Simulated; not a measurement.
# B5Dy, PBE: a self-consistent calculation at fixed positions

Program: an electronic-structure code (development build), plane waves with its own PAW datasets. The cell is a known structure type with other elements put in, at an estimated volume. It was generated, and needn't be a real material.

## Input

Lengths are in Å, energies in eV and positions fractional. Keys for the starting density, mixing and convergence are left out.

```yaml
crystal:
  lattice:
    - [2.17412536, 3.76569222, 0.0]
    - [-2.17412536, 3.76569222, 0.0]
    - [0.0, 0.0, 3.63833275]
  atoms:
    - { symbol: B, position: [0.3333, 0.3334, 0.0] }
    - { symbol: B, position: [0.6666, 0.6667, 0.0] }
    - { symbol: B, position: [0.5, 0.5, 0.5] }
    - { symbol: B, position: [0.5, 0.0, 0.5] }
    - { symbol: B, position: [0.0, 0.5, 0.5] }
    - { symbol: Dy, position: [0.0, 0.0, 0.0] }
kpoints:
  mp_grid: { grid: [5, 5, 5], shift: [0.0, 0.0, 0.0] }
magnetization:
  spin_polarized: false
scf:
  occupations: { method: fermi_dirac }
  lower_state_search: "off"
hamiltonian:
  pseudopotentials: { kind: paw }
  xc: pbe
basis:
  ecutwfc: 420
```

## Result

- Free energy: -11376.8660 eV per cell, -1896.1443 eV per atom (its zero depends on the PAW datasets)
- Energy extrapolated to zero smearing: -11376.5922 eV per cell
- Valence electrons: 35
- k-points at the start of the run: 27
- Spin: not polarised

Electrons near each atom are the smooth valence density's integral over a sphere (radii in Å: B 1.15, Dy 1.40). The spheres may overlap, only waves up to 11 Å⁻¹ are summed, and the values aren't ionic charges.

| Atom | Electrons |
|---|---|
| B 1 | 2.64 |
| B 2 | 2.64 |
| B 3 | 2.61 |
| B 4 | 2.61 |
| B 5 | 2.61 |
| Dy 6 | 18.30 |

Long-wave Fourier components of the smooth valence density, as its integral over the cell times exp(-iG·r), in electrons:

| h k l | d, Å | Re | Im |
|---|---|---|---|
| 0 1 0 | 3.766 | 11.1 | 0.00 |
| 1 0 0 | 3.766 | 11.1 | 0.00 |
| 1 1 0 | 3.766 | 11.1 | 0.00 |
| 0 0 1 | 3.638 | 12.7 | 0.00 |
| 0 1 1 | 2.617 | 11.3 | 0.00 |
| 0 1 -1 | 2.617 | 11.3 | 0.00 |
| 1 0 1 | 2.617 | 11.3 | 0.00 |
| 1 0 -1 | 2.617 | 11.3 | 0.00 |
| 1 1 1 | 2.617 | 11.3 | 0.00 |
| 1 1 -1 | 2.617 | 11.3 | 0.00 |
| 1 -1 0 | 2.174 | 9.96 | 0.00 |
| 1 2 0 | 2.174 | 9.96 | 0.00 |
| 2 1 0 | 2.174 | 9.96 | 0.00 |
| 0 2 0 | 1.883 | 8.48 | 0.00 |

This state isn't known to be the ground state.
